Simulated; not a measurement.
# Cl6Ru2, a composed functional: a self-consistent calculation at fixed positions

Program: an electronic-structure code (development build), plane waves with its own PAW datasets. The cell is a known structure type with other elements put in, at an estimated volume. It was generated, and needn't be a real material.

## Input

Lengths are in Å, energies in eV and positions fractional. Keys for the starting density, mixing and convergence are left out.

```yaml
crystal:
  lattice:
    - [2.966667, 5.135574, 0.0]
    - [2.966667, -5.135574, 0.0]
    - [1.977515, 0.0, -5.678639]
  atoms:
    - { symbol: Cl, position: [0.226, 0.226, 0.781] }
    - { symbol: Cl, position: [0.774, 0.774, 0.219] }
    - { symbol: Cl, position: [0.425, 0.075, 0.219] }
    - { symbol: Cl, position: [0.925, 0.575, 0.781] }
    - { symbol: Cl, position: [0.575, 0.925, 0.781] }
    - { symbol: Cl, position: [0.075, 0.425, 0.219] }
    - { symbol: Ru, position: [0.167, 0.833, 0.0] }
    - { symbol: Ru, position: [0.833, 0.167, 0.0] }
kpoints:
  mp_grid: { grid: [2, 2, 2], shift: [0, 0, 0] }
magnetization:
  spin_polarized: false
scf:
  occupations: { method: methfessel_paxton, width: 0.2379 }
hamiltonian:
  pseudopotentials: { kind: paw }
  xc:
    exchange: pbe
    correlation: pbe
    exx: [{ coeff: 0.258, omega: 1.108 }, { coeff: 0.084 }]
basis:
  ecutwfc: 420
```

## Result

The hybrid ran on the mesh above. Its free energy and density were then corrected to a 4×4×3 mesh, by adding the change that a PBE run showed between the two meshes.

- Free energy: -18245.0457 eV per cell, -2280.6307 eV per atom (its zero depends on the PAW datasets)
- Valence electrons: 74
- k-points at the start of the run: 6
- Spin: not polarised

Electrons near each atom are the smooth valence density's integral over a sphere (radii in Å: Cl 1.28, Ru 1.40). The spheres may overlap, only waves up to 11 Å⁻¹ are summed, and the values aren't ionic charges.

| Atom | Electrons |
|---|---|
| Cl 1 | 6.34 |
| Cl 2 | 6.34 |
| Cl 3 | 6.35 |
| Cl 4 | 6.35 |
| Cl 5 | 6.35 |
| Cl 6 | 6.35 |
| Ru 7 | 15.50 |
| Ru 8 | 15.50 |

Long-wave Fourier components of the smooth valence density, as its integral over the cell times exp(-iG·r), in electrons:

| h k l | d, Å | Re | Im |
|---|---|---|---|
| 0 0 1 | 5.679 | 33.8 | 0.00 |
| 1 -1 0 | 5.136 | -15.1 | 0.00 |
| 0 1 0 | 4.919 | 14.5 | 0.00 |
| 1 0 0 | 4.919 | 14.5 | 0.00 |
| 0 1 1 | 4.399 | 13.3 | 0.00 |
| 1 0 1 | 4.399 | 13.3 | 0.00 |
| 1 -1 1 | 3.809 | -11.8 | 0.00 |
| 1 -1 -1 | 3.809 | -11.8 | 0.00 |
| 0 1 -1 | 3.279 | 9.83 | 0.00 |
| 1 0 -1 | 3.279 | 9.83 | 0.00 |
| 1 1 1 | 2.923 | 16.9 | 0.00 |
| 1 -2 0 | 2.921 | -17.7 | 0.00 |
| 2 -1 0 | 2.921 | -17.7 | 0.00 |
| 0 1 2 | 2.840 | 8.36 | 0.00 |

This state isn't known to be the ground state.
